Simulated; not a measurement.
# Mg2Ge2O6, PBE: a self-consistent calculation at fixed positions

Program: an electronic-structure code (development build), plane waves with its own PAW datasets. The cell is a known structure type with other elements put in, then strained and with its atoms displaced. It was generated, and needn't be a real material.

## Input

Lengths are in Å, energies in eV and positions fractional. Keys for the starting density, mixing and convergence are left out.

```yaml
crystal:
  lattice:
    - [4.907821, 0.027265, 0.02168]
    - [-2.430298, 4.247127, 0.017372]
    - [-2.425397, 1.437637, 4.710759]
  atoms:
    - { symbol: Mg, position: [0.356619, 0.652018, 0.088114] }
    - { symbol: Mg, position: [0.629791, 0.313628, 0.910127] }
    - { symbol: Ge, position: [0.142957, 0.802858, 0.478829] }
    - { symbol: Ge, position: [0.840786, 0.153122, 0.514513] }
    - { symbol: O, position: [0.563996, 0.798818, 0.70597] }
    - { symbol: O, position: [0.219857, 0.070059, 0.689027] }
    - { symbol: O, position: [0.930973, 0.42649, 0.702794] }
    - { symbol: O, position: [0.407819, 0.204457, 0.245999] }
    - { symbol: O, position: [0.783417, 0.96552, 0.286834] }
    - { symbol: O, position: [0.040937, 0.555885, 0.302325] }
kpoints:
  mp_grid: { grid: [5, 5, 4], shift: [0.0, 0.5, 0.0] }
magnetization:
  spin_polarized: false
scf:
  occupations: { method: fermi_dirac }
  lower_state_search: "off"
hamiltonian:
  pseudopotentials: { kind: paw }
  xc: pbe
basis:
  ecutwfc: 420
```

## Result

- Free energy: -15845.7822 eV per cell, -1584.5782 eV per atom (its zero depends on the PAW datasets)
- Energy extrapolated to zero smearing: -15845.7822 eV per cell
- Valence electrons: 84
- k-points at the start of the run: 51
- Spin: not polarised

Electrons near each atom are the smooth valence density's integral over a sphere (radii in Å: Mg 1.40, Ge 1.40, O 0.95). The spheres may overlap, only waves up to 11 Å⁻¹ are summed, and the values aren't ionic charges.

| Atom | Electrons |
|---|---|
| Mg 1 | 9.28 |
| Mg 2 | 9.59 |
| Ge 3 | 15.31 |
| Ge 4 | 15.48 |
| O 5 | 5.82 |
| O 6 | 5.85 |
| O 7 | 5.91 |
| O 8 | 5.76 |
| O 9 | 5.92 |
| O 10 | 6.02 |

Long-wave Fourier components of the smooth valence density, as the integral over the cell of the density times exp(-iG·r), in electrons:

| h k l | d, Å | Re | Im |
|---|---|---|---|
| 0 0 1 | 4.712 | -16.7 | -0.83 |
| 1 0 0 | 4.106 | 4.94 | 0.21 |
| 0 1 0 | 4.064 | 5.45 | -1.22 |
| 1 -1 -1 | 4.053 | 3.14 | -1.01 |
| 0 1 1 | 3.670 | -9.41 | -2.25 |
| 1 0 -1 | 3.634 | -16.3 | 0.11 |
| 1 -1 0 | 3.633 | -17.8 | 1.50 |
| 1 0 1 | 2.742 | -25.8 | -2.13 |
| 1 -1 -2 | 2.711 | -21.2 | 3.66 |
| 0 1 -1 | 2.703 | -19.6 | -2.76 |
| 1 1 0 | 2.470 | 16.8 | 3.97 |
| 2 -1 -1 | 2.454 | 21.3 | -1.55 |
| 1 -2 -1 | 2.446 | 15.7 | -7.11 |
| 0 1 2 | 2.370 | 7.59 | 1.27 |

This state isn't known to be the ground state.
